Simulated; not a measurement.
# Pt2BiYO6, PBE: a self-consistent calculation at fixed positions

Program: an electronic-structure code (development build), plane waves with its own PAW datasets. The cell is a known structure type with other elements put in, then strained and with its atoms displaced. It was generated, and needn't be a real material.

## Input

Lengths are in Å, energies in eV and positions fractional. Keys for the starting density, mixing and convergence are left out.

```yaml
crystal:
  lattice:
    - [-0.028092, 4.012067, 4.033361]
    - [4.038235, -0.041639, 4.046908]
    - [4.018534, 4.005913, -0.021938]
  atoms:
    - { symbol: Pt, position: [0.264478, 0.25643, 0.237458] }
    - { symbol: Pt, position: [0.759567, 0.740769, 0.757051] }
    - { symbol: Bi, position: [0.010954, 0.992021, 0.998635] }
    - { symbol: "Y", position: [0.502768, 0.499188, 0.499398] }
    - { symbol: O, position: [0.745193, 0.255813, 0.248733] }
    - { symbol: O, position: [0.22961, 0.756312, 0.252424] }
    - { symbol: O, position: [0.250686, 0.760643, 0.740312] }
    - { symbol: O, position: [0.752418, 0.240038, 0.753889] }
    - { symbol: O, position: [0.245769, 0.252872, 0.746606] }
    - { symbol: O, position: [0.751936, 0.747882, 0.253483] }
kpoints:
  mp_grid: { grid: [4, 4, 4], shift: [0.0, 0.5, 0.5] }
magnetization:
  spin_polarized: false
scf:
  occupations: { method: fermi_dirac }
  lower_state_search: "off"
hamiltonian:
  pseudopotentials: { kind: paw }
  xc: pbe
basis:
  ecutwfc: 420
```

## Result

- Free energy: -44682.2548 eV per cell, -4468.2255 eV per atom (its zero depends on the PAW datasets)
- Energy extrapolated to zero smearing: -44682.0012 eV per cell
- Valence electrons: 98
- k-points at the start of the run: 32
- Spin: not polarised

Electrons near each atom are the smooth valence density's integral over a sphere (radii in Å: Pt 1.40, Bi 1.40, Y 1.40, O 0.95). The spheres may overlap, only waves up to 11 Å⁻¹ are summed, and the values aren't ionic charges.

| Atom | Electrons |
|---|---|
| Pt 1 | 16.32 |
| Pt 2 | 16.32 |
| Bi 3 | 13.71 |
| Y 4 | 9.95 |
| O 5 | 5.65 |
| O 6 | 5.72 |
| O 7 | 5.69 |
| O 8 | 5.66 |
| O 9 | 5.67 |
| O 10 | 5.66 |

Long-wave Fourier components of the smooth valence density, as its integral over the cell times exp(-iG·r), in electrons:

| h k l | d, Å | Re | Im |
|---|---|---|---|
| 0 1 0 | 4.695 | 2.26 | 0.50 |
| 1 0 0 | 4.674 | 3.46 | -0.54 |
| 0 0 1 | 4.665 | 4.42 | 0.08 |
| 1 1 1 | 4.631 | 3.81 | -0.03 |
| 1 1 0 | 4.051 | 0.76 | 1.75 |
| 0 1 1 | 4.042 | 0.65 | 0.02 |
| 1 0 1 | 4.029 | 0.74 | 1.04 |
| 1 -1 0 | 2.871 | 24.5 | -3.60 |
| 0 1 -1 | 2.869 | 24.4 | -0.86 |
| 1 0 -1 | 2.865 | 24.3 | -1.81 |
| 1 2 1 | 2.858 | 24.4 | 0.42 |
| 2 1 1 | 2.844 | 24.2 | -4.20 |
| 1 1 2 | 2.837 | 24.2 | -1.16 |
| 1 2 0 | 2.448 | 4.71 | 0.11 |

This state isn't known to be the ground state.
